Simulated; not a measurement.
# TlSm, PBE: a self-consistent calculation at fixed positions

Program: an electronic-structure code (development build), plane waves with its own PAW datasets. The cell is strained, with displaced atoms. It was generated, and needn't be a real material.

## Input

Lengths are in Å, energies in eV and positions fractional. Keys for the starting density, mixing and convergence are left out.

```yaml
crystal:
  lattice:
    - [3.75703, -0.143809, 0.051168]
    - [-0.143809, 3.849511, -0.11372]
    - [0.051168, -0.11372, 3.715324]
  atoms:
    - { symbol: Tl, position: [0.434666, 0.560177, 0.561574] }
    - { symbol: Sm, position: [0.020598, 0.013028, 0.939582] }
kpoints:
  mp_grid: { grid: [5, 5, 5], shift: [0.0, 0.0, 0.0] }
magnetization:
  spin_polarized: false
scf:
  occupations: { method: fermi_dirac }
  lower_state_search: "off"
hamiltonian:
  pseudopotentials: { kind: paw }
  xc: pbe
basis:
  ecutwfc: 420
```

## Result

- Free energy: -19684.2041 eV per cell, -9842.1021 eV per atom (its zero depends on the PAW datasets)
- Energy extrapolated to zero smearing: -19683.8349 eV per cell
- Valence electrons: 29
- k-points at the start of the run: 63
- Spin: not polarised

Electrons near each atom are the smooth valence density's integral over a sphere (radii in Å: Tl 1.40, Sm 1.40). The spheres may overlap, only waves up to 11 Å⁻¹ are summed, and the values aren't ionic charges.

| Atom | Electrons |
|---|---|
| Tl 1 | 11.52 |
| Sm 2 | 13.82 |

Long-wave Fourier components of the smooth valence density, as its integral over the cell times exp(-iG·r), in electrons:

| h k l | d, Å | Re | Im |
|---|---|---|---|
| 0 1 0 | 3.836 | 2.54 | 2.36 |
| 1 0 0 | 3.748 | 2.54 | -4.79 |
| 0 0 1 | 3.709 | 1.77 | 7.09 |
| 1 -1 0 | 2.787 | 12.4 | 4.10 |
| 0 1 -1 | 2.748 | 13.3 | -3.46 |
| 1 0 1 | 2.669 | 13.4 | 2.03 |
| 1 0 -1 | 2.606 | 10.5 | 0.51 |
| 0 1 1 | 2.592 | 11.2 | -1.78 |
| 1 1 0 | 2.587 | 12.9 | -1.37 |
| 1 -1 1 | 2.296 | 1.69 | 0.23 |
| 1 -1 -1 | 2.166 | 3.76 | -6.42 |
| 1 1 -1 | 2.145 | 0.98 | -4.97 |
| 1 1 1 | 2.099 | 1.73 | 2.36 |
| 0 2 0 | 1.918 | 7.18 | -3.12 |

This state isn't known to be the ground state.
